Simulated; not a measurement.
# Ni5Hf, r2SCAN: a self-consistent calculation at fixed positions

Program: an electronic-structure code (development build), plane waves with its own PAW datasets. The cell is a known structure type with other elements put in, at an estimated volume. It was generated, and needn't be a real material.

## Input

Lengths are in Å, energies in eV and positions fractional. Keys for the starting density, mixing and convergence are left out.

```yaml
crystal:
  lattice:
    - [4.728916, 0.0, 0.0]
    - [-2.364458, 4.095362, 0.0]
    - [0.0, 0.0, 3.88118]
  atoms:
    - { symbol: Ni, position: [0.5, 0.0, 0.5] }
    - { symbol: Ni, position: [0.5, 0.5, 0.5] }
    - { symbol: Ni, position: [0.0, 0.5, 0.5] }
    - { symbol: Hf, position: [0.0, 0.0, 0.0] }
    - { symbol: Ni, position: [0.3333, 0.6667, 0.0] }
    - { symbol: Ni, position: [0.6666, 0.3333, 0.0] }
kpoints:
  mp_grid: { grid: [5, 5, 5], shift: [0.0, 0.0, 0.5] }
magnetization:
  spin_polarized: false
scf:
  occupations: { method: fermi_dirac }
  lower_state_search: "off"
hamiltonian:
  pseudopotentials: { kind: paw }
  xc: r2scan
basis:
  ecutwfc: 500
```

## Result

- Free energy: -44961.1130 eV per cell, -7493.5188 eV per atom (its zero depends on the PAW datasets)
- Energy extrapolated to zero smearing: -44960.9969 eV per cell
- Valence electrons: 116
- k-points at the start of the run: 27
- Spin: not polarised

Electrons near each atom are the smooth valence density's integral over a sphere (radii in Å: Ni 1.38, Hf 1.40). The spheres may overlap, only waves up to 11 Å⁻¹ are summed, and the values aren't ionic charges.

| Atom | Electrons |
|---|---|
| Ni 1 | 18.01 |
| Ni 2 | 18.01 |
| Ni 3 | 18.01 |
| Hf 4 | 23.83 |
| Ni 5 | 18.07 |
| Ni 6 | 18.07 |

Long-wave Fourier components of the smooth valence density, as its integral over the cell times exp(-iG·r), in electrons:

| h k l | d, Å | Re | Im |
|---|---|---|---|
| 0 1 0 | 4.095 | -10.3 | 0.00 |
| 1 0 0 | 4.095 | -10.3 | 0.00 |
| 1 -1 0 | 4.095 | -10.3 | 0.00 |
| 0 0 1 | 3.881 | 4.92 | 0.00 |
| 0 1 1 | 2.817 | 16.6 | 0.00 |
| 0 1 -1 | 2.817 | 16.6 | 0.00 |
| 1 0 1 | 2.817 | 16.6 | 0.00 |
| 1 0 -1 | 2.817 | 16.6 | 0.00 |
| 1 -1 1 | 2.817 | 16.6 | 0.00 |
| 1 -1 -1 | 2.817 | 16.6 | 0.00 |
| 1 1 0 | 2.365 | 26.2 | 0.01 |
| 1 -2 0 | 2.365 | 26.2 | 0.01 |
| 2 -1 0 | 2.365 | 26.2 | 0.01 |
| 0 2 0 | 2.048 | 33.7 | 0.00 |

This state isn't known to be the ground state.
